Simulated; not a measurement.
# PtMn3F3Na, a composed functional: a self-consistent calculation at fixed positions

Program: an electronic-structure code (development build), plane waves with its own PAW datasets. The cell is a stack of two films. It was generated, and needn't be a real material.

## Input

Lengths are in Å, energies in eV and positions fractional. Keys for the starting density, mixing and convergence are left out.

```yaml
crystal:
  lattice:
    - [3.957698, -0.023972, 0.035672]
    - [-0.024682, 3.882253, -0.009204]
    - [0.076069, -0.019064, 8.293018]
  atoms:
    - { symbol: Pt, position: [0.754692, 0.559847, 0.36255] }
    - { symbol: Mn, position: [0.264915, 0.501518, 0.110146] }
    - { symbol: Mn, position: [0.285778, 0.037915, 0.35046] }
    - { symbol: Mn, position: [0.774718, 0.105759, 0.119244] }
    - { symbol: F, position: [0.916331, 0.377879, 0.847189] }
    - { symbol: F, position: [0.964466, 0.877909, 0.657194] }
    - { symbol: Na, position: [0.521258, 0.289997, 0.632781] }
    - { symbol: F, position: [0.443417, 0.881855, 0.890648] }
kpoints:
  mp_grid: { grid: [5, 5, 2], shift: [0.0, 0.5, 0.5] }
magnetization:
  spin_polarized: false
scf:
  occupations: { method: fermi_dirac }
  lower_state_search: "off"
hamiltonian:
  pseudopotentials: { kind: paw }
  xc: { exchange: rpbe, correlation: pbe }
basis:
  ecutwfc: 420
```

## Result

- Free energy: -28161.0017 eV per cell, -3520.1252 eV per atom (its zero depends on the PAW datasets)
- Energy extrapolated to zero smearing: -28160.7618 eV per cell
- Valence electrons: 93
- k-points at the start of the run: 25
- Spin: not polarised

Electrons near each atom are the smooth valence density's integral over a sphere (radii in Å: Pt 1.40, Mn 1.40, F 0.96, Na 1.40). The spheres may overlap, only waves up to 11 Å⁻¹ are summed, and the values aren't ionic charges.

| Atom | Electrons |
|---|---|
| Pt 1 | 16.81 |
| Mn 2 | 14.04 |
| Mn 3 | 14.15 |
| Mn 4 | 14.10 |
| F 5 | 6.55 |
| F 6 | 6.55 |
| Na 7 | 8.31 |
| F 8 | 6.55 |

Long-wave Fourier components of the smooth valence density, as its integral over the cell times exp(-iG·r), in electrons:

| h k l | d, Å | Re | Im |
|---|---|---|---|
| 0 0 1 | 8.292 | 1.74 | -20.8 |
| 0 0 2 | 4.146 | -7.36 | -0.04 |
| 1 0 0 | 3.957 | -3.22 | 4.92 |
| 0 1 0 | 3.882 | -0.59 | -8.12 |
| 1 0 1 | 3.597 | -0.08 | -1.71 |
| 1 0 -1 | 3.546 | 3.96 | -4.94 |
| 0 1 -1 | 3.522 | -0.39 | -5.91 |
| 0 1 1 | 3.510 | -2.44 | -0.75 |
| 1 0 2 | 2.889 | -3.10 | -3.03 |
| 0 1 -2 | 2.840 | 8.48 | 0.70 |
| 1 0 -2 | 2.837 | -3.84 | -0.08 |
| 0 1 2 | 2.827 | -12.6 | 0.95 |
| 1 -1 0 | 2.788 | -5.13 | -6.88 |
| 0 0 3 | 2.764 | 9.42 | -13.5 |

This state isn't known to be the ground state.
